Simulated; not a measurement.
# K2S8Ce2Si2, PBE: a self-consistent calculation at fixed positions

Program: an electronic-structure code (development build), plane waves with its own PAW datasets. The cell is strained, with displaced atoms. It was generated, and needn't be a real material.

## Input

Lengths are in Å, energies in eV and positions fractional. Keys for the starting density, mixing and convergence are left out.

```yaml
crystal:
  lattice:
    - [6.472992, 0.012132, 0.02838]
    - [0.012263, 6.691793, -0.001319]
    - [-2.559004, -0.006519, 8.26711]
  atoms:
    - { symbol: K, position: [0.731033, 0.251502, 0.939272] }
    - { symbol: K, position: [0.281285, 0.743648, 0.091116] }
    - { symbol: S, position: [0.014411, 0.987125, 0.293799] }
    - { symbol: S, position: [0.993962, 0.505364, 0.714704] }
    - { symbol: S, position: [0.987743, 0.013176, 0.713932] }
    - { symbol: S, position: [0.004455, 0.494136, 0.298771] }
    - { symbol: Ce, position: [0.765369, 0.26555, 0.452791] }
    - { symbol: Ce, position: [0.227399, 0.753711, 0.537876] }
    - { symbol: Si, position: [0.193692, 0.262441, 0.290394] }
    - { symbol: Si, position: [0.792857, 0.748054, 0.676349] }
    - { symbol: S, position: [0.400672, 0.235867, 0.166405] }
    - { symbol: S, position: [0.612924, 0.766434, 0.821384] }
    - { symbol: S, position: [0.371709, 0.264388, 0.561804] }
    - { symbol: S, position: [0.624328, 0.735877, 0.434235] }
kpoints:
  mp_grid: { grid: [3, 3, 2], shift: [0.0, 0.5, 0.5] }
magnetization:
  spin_polarized: false
scf:
  occupations: { method: fermi_dirac }
  lower_state_search: "off"
hamiltonian:
  pseudopotentials: { kind: paw }
  xc: pbe
basis:
  ecutwfc: 420
```

## Result

- Free energy: -24732.7031 eV per cell, -1766.6216 eV per atom (its zero depends on the PAW datasets)
- Energy extrapolated to zero smearing: -24732.3695 eV per cell
- Valence electrons: 98
- k-points at the start of the run: 9
- Spin: not polarised

Electrons near each atom are the smooth valence density's integral over a sphere (radii in Å: K 1.40, S 1.32, Ce 1.40, Si 1.40). The spheres may overlap, only waves up to 11 Å⁻¹ are summed, and the values aren't ionic charges.

| Atom | Electrons |
|---|---|
| K 1 | 7.80 |
| K 2 | 7.81 |
| S 3 | 5.48 |
| S 4 | 5.55 |
| S 5 | 5.45 |
| S 6 | 5.64 |
| Ce 7 | 9.29 |
| Ce 8 | 9.30 |
| Si 9 | 4.42 |
| Si 10 | 4.66 |
| S 11 | 5.57 |
| S 12 | 5.57 |
| S 13 | 5.33 |
| S 14 | 5.49 |

Long-wave Fourier components of the smooth valence density, as its integral over the cell times exp(-iG·r), in electrons:

| h k l | d, Å | Re | Im |
|---|---|---|---|
| 0 0 1 | 8.278 | -18.4 | -1.81 |
| 0 1 0 | 6.692 | -1.26 | 0.03 |
| 1 0 0 | 6.192 | 6.66 | 0.46 |
| 1 0 -1 | 5.842 | 3.79 | -0.19 |
| 0 1 -1 | 5.205 | 8.43 | -2.07 |
| 0 1 1 | 5.203 | -5.09 | -0.88 |
| 1 1 0 | 4.553 | 12.3 | -0.79 |
| 1 -1 0 | 4.537 | -12.6 | -0.42 |
| 1 1 -1 | 4.409 | 0.92 | 2.37 |
| 1 -1 -1 | 4.393 | -0.23 | -0.27 |
| 1 0 1 | 4.383 | -14.8 | 0.98 |
| 0 0 2 | 4.139 | 3.43 | -0.59 |
| 1 0 -2 | 4.026 | 7.53 | -0.23 |
| 1 1 1 | 3.670 | 2.10 | -0.99 |

This state isn't known to be the ground state.
